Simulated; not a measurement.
# Te2Cu3O6Br2, r2SCAN: a self-consistent calculation at fixed positions

Program: an electronic-structure code (development build), plane waves with its own PAW datasets. The cell matches entry 1535050 of the Crystallography Open Database, at 1.015 times its volume per atom.

## Input

Lengths are in Å, energies in eV and positions fractional. Keys for the starting density, mixing and convergence are left out.

```yaml
crystal:
  lattice:
    - [-8.23969846, 0.0, 0.0]
    - [-1.39929873, -3.15428547, 4.46792044]
    - [-1.39929873, 3.15428547, 4.46792044]
  atoms:
    - { symbol: Te, position: [0.76057, 0.66206, 0.66206] }
    - { symbol: Te, position: [0.23943, 0.33794, 0.33794] }
    - { symbol: Cu, position: [0.64117, 0.08294, 0.08294] }
    - { symbol: Cu, position: [0.35883, 0.91706, 0.91706] }
    - { symbol: O, position: [0.6325, 0.3858, 0.779] }
    - { symbol: O, position: [0.3675, 0.221, 0.6142] }
    - { symbol: O, position: [0.3675, 0.6142, 0.221] }
    - { symbol: O, position: [0.6325, 0.779, 0.3858] }
    - { symbol: Cu, position: [0.5, 0.5, 0.5] }
    - { symbol: O, position: [0.3717, 0.1405, 0.1405] }
    - { symbol: O, position: [0.6283, 0.8595, 0.8595] }
    - { symbol: Br, position: [0.86042, 0.21243, 0.21243] }
    - { symbol: Br, position: [0.13958, 0.78757, 0.78757] }
kpoints:
  mp_grid: { grid: [3, 4, 4], shift: [0.0, 0.0, 0.0] }
magnetization:
  spin_polarized: false
scf:
  occupations: { method: fermi_dirac, width: 0.0183 }
  lower_state_search: "off"
hamiltonian:
  pseudopotentials: { kind: paw }
  xc: r2scan
basis:
  ecutwfc: 500
```

## Result

- Free energy: -42875.2686 eV per cell, -3298.0976 eV per atom (its zero depends on the PAW datasets)
- Energy extrapolated to zero smearing: -42875.2647 eV per cell
- Valence electrons: 139
- k-points at the start of the run: 17
- Spin: not polarised

Electrons near each atom are the smooth valence density's integral over a sphere (radii in Å: Te 1.40, Cu 1.40, O 0.95, Br 1.40). The spheres may overlap, only waves up to 11 Å⁻¹ are summed, and the values aren't ionic charges.

| Atom | Electrons |
|---|---|
| Te 1 | 14.64 |
| Te 2 | 14.64 |
| Cu 3 | 18.80 |
| Cu 4 | 18.80 |
| O 5 | 5.76 |
| O 6 | 5.76 |
| O 7 | 5.76 |
| O 8 | 5.76 |
| Cu 9 | 18.91 |
| O 10 | 5.76 |
| O 11 | 5.76 |
| Br 12 | 6.07 |
| Br 13 | 6.07 |

Long-wave Fourier components of the smooth valence density, as its integral over the cell times exp(-iG·r), in electrons:

| h k l | d, Å | Re | Im |
|---|---|---|---|
| 1 0 0 | 7.863 | -54.7 | 0.00 |
| 0 0 1 | 5.154 | 2.42 | 0.00 |
| 0 1 0 | 5.154 | 2.42 | 0.00 |
| 1 0 1 | 4.697 | -10.6 | 0.00 |
| 1 1 0 | 4.697 | -10.6 | 0.00 |
| 1 1 1 | 4.506 | 13.6 | 0.00 |
| 0 1 1 | 4.468 | 22.8 | 0.00 |
| 1 0 -1 | 4.005 | 6.84 | 0.00 |
| 1 -1 0 | 4.005 | 6.84 | 0.00 |
| 2 0 0 | 3.932 | -16.4 | 0.00 |
| 2 1 1 | 3.519 | -5.49 | 0.00 |
| 1 -1 -1 | 3.465 | -81.5 | 0.00 |
| 2 0 1 | 3.423 | -9.95 | 0.00 |
| 2 1 0 | 3.423 | -9.95 | 0.00 |

This state isn't known to be the ground state.
